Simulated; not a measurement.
# Si4Ce2, r2SCAN: a self-consistent calculation at fixed positions

Program: an electronic-structure code (development build), plane waves with its own PAW datasets. The cell is a known structure type with other elements put in, at an estimated volume. It was generated, and needn't be a real material.

## Input

Lengths are in Å, energies in eV and positions fractional. Keys for the starting density, mixing and convergence are left out.

```yaml
crystal:
  lattice:
    - [0.0, 4.179318, 0.0]
    - [4.179318, 0.0, 0.0]
    - [2.089659, 2.089659, -6.892672]
  atoms:
    - { symbol: Si, position: [0.416, 0.416, 0.168] }
    - { symbol: Si, position: [0.166, 0.666, 0.668] }
    - { symbol: Si, position: [0.334, 0.834, 0.332] }
    - { symbol: Si, position: [0.584, 0.584, 0.832] }
    - { symbol: Ce, position: [0.0, 0.0, 0.0] }
    - { symbol: Ce, position: [0.75, 0.25, 0.5] }
kpoints:
  mp_grid: { grid: [5, 5, 3], shift: [0.5, 0.5, 0.0] }
magnetization:
  spin_polarized: false
scf:
  occupations: { method: fermi_dirac }
  lower_state_search: standard
hamiltonian:
  pseudopotentials: { kind: paw }
  xc: r2scan
basis:
  ecutwfc: 500
```

## Result

- Free energy: -15739.7280 eV per cell, -2623.2880 eV per atom (its zero depends on the PAW datasets)
- Energy extrapolated to zero smearing: -15739.5796 eV per cell
- Valence electrons: 40
- k-points at the start of the run: 24
- Spin: not polarised

Electrons near each atom are the smooth valence density's integral over a sphere (radii in Å: Si 1.40, Ce 1.40). The spheres may overlap, only waves up to 11 Å⁻¹ are summed, and the values aren't ionic charges.

| Atom | Electrons |
|---|---|
| Si 1 | 3.64 |
| Si 2 | 3.64 |
| Si 3 | 3.64 |
| Si 4 | 3.64 |
| Ce 5 | 9.34 |
| Ce 6 | 9.34 |

Long-wave Fourier components of the smooth valence density, as its integral over the cell times exp(-iG·r), in electrons:

| h k l | d, Å | Re | Im |
|---|---|---|---|
| 0 1 0 | 4.000 | 3.31 | -3.31 |
| 0 1 1 | 4.000 | 3.31 | 3.31 |
| 1 0 0 | 4.000 | 3.31 | 3.31 |
| 1 0 1 | 4.000 | 3.31 | -3.31 |
| 0 0 2 | 3.446 | 8.02 | 0.00 |
| 0 1 2 | 3.092 | 4.75 | -4.75 |
| 0 1 -1 | 3.092 | 4.75 | 4.75 |
| 1 0 2 | 3.092 | 4.75 | 4.75 |
| 1 0 -1 | 3.092 | 4.75 | -4.75 |
| 1 1 0 | 2.716 | 8.91 | 0.00 |
| 1 1 2 | 2.716 | 8.91 | 0.00 |
| 1 -1 1 | 2.716 | 8.91 | 0.00 |
| 1 -1 -1 | 2.716 | 8.91 | 0.00 |
| 0 1 3 | 2.301 | 3.00 | 3.00 |

This state isn't known to be the ground state.
